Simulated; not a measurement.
# C4B4Zr2, PBEsol: a self-consistent calculation at fixed positions

Program: an electronic-structure code (development build), plane waves with its own PAW datasets. The cell is a known structure type with other elements put in, at an estimated volume. It was generated, and needn't be a real material.

## Input

Lengths are in Å, energies in eV and positions fractional. Keys for the starting density, mixing and convergence are left out.

```yaml
crystal:
  lattice:
    - [4.904724, 0.0, 0.0]
    - [0.0, 4.904724, 0.0]
    - [0.0, 0.0, 3.43214]
  atoms:
    - { symbol: C, position: [0.161, 0.661, 0.5] }
    - { symbol: C, position: [0.339, 0.161, 0.5] }
    - { symbol: C, position: [0.839, 0.339, 0.5] }
    - { symbol: C, position: [0.661, 0.839, 0.5] }
    - { symbol: B, position: [0.361, 0.861, 0.5] }
    - { symbol: B, position: [0.139, 0.361, 0.5] }
    - { symbol: B, position: [0.639, 0.139, 0.5] }
    - { symbol: B, position: [0.861, 0.639, 0.5] }
    - { symbol: Zr, position: [0.0, 0.0, 0.0] }
    - { symbol: Zr, position: [0.5, 0.5, 0.0] }
kpoints:
  mp_grid: { grid: [4, 4, 5], shift: [0.5, 0.5, 0.5] }
magnetization:
  spin_polarized: false
scf:
  occupations: { method: gaussian, width: 0.0338 }
  lower_state_search: "off"
hamiltonian:
  pseudopotentials: { kind: paw }
  xc: pbesol
basis:
  ecutwfc: 420
```

## Result

- Free energy: -9854.9444 eV per cell, -985.4944 eV per atom (its zero depends on the PAW datasets)
- Energy extrapolated to zero smearing: -9854.9428 eV per cell
- Valence electrons: 52
- k-points at the start of the run: 9
- Spin: not polarised

Electrons near each atom are the smooth valence density's integral over a sphere (radii in Å: C 1.06, B 1.15, Zr 1.40). The spheres may overlap, only waves up to 11 Å⁻¹ are summed, and the values aren't ionic charges.

| Atom | Electrons |
|---|---|
| C 1 | 4.80 |
| C 2 | 4.80 |
| C 3 | 4.80 |
| C 4 | 4.80 |
| B 5 | 4.71 |
| B 6 | 4.71 |
| B 7 | 4.71 |
| B 8 | 4.71 |
| Zr 9 | 10.25 |
| Zr 10 | 10.25 |

Long-wave Fourier components of the smooth valence density, as its integral over the cell times exp(-iG·r), in electrons:

| h k l | d, Å | Re | Im |
|---|---|---|---|
| 1 1 0 | 3.468 | 7.80 | 0.00 |
| 1 -1 0 | 3.468 | 7.80 | 0.00 |
| 0 0 1 | 3.432 | -4.05 | 0.00 |
| 0 2 0 | 2.452 | 4.77 | 0.00 |
| 2 0 0 | 2.452 | 4.77 | 0.00 |
| 1 1 1 | 2.439 | 12.7 | 0.00 |
| 1 1 -1 | 2.439 | 12.7 | 0.00 |
| 1 -1 1 | 2.439 | 12.7 | 0.00 |
| 1 -1 -1 | 2.439 | 12.7 | 0.00 |
| 1 2 0 | 2.193 | -2.49 | 0.00 |
| 1 -2 0 | 2.193 | 2.49 | 0.00 |
| 2 1 0 | 2.193 | 2.49 | 0.00 |
| 2 -1 0 | 2.193 | -2.49 | 0.00 |
| 0 2 1 | 1.995 | 9.12 | 0.00 |

This state isn't known to be the ground state.
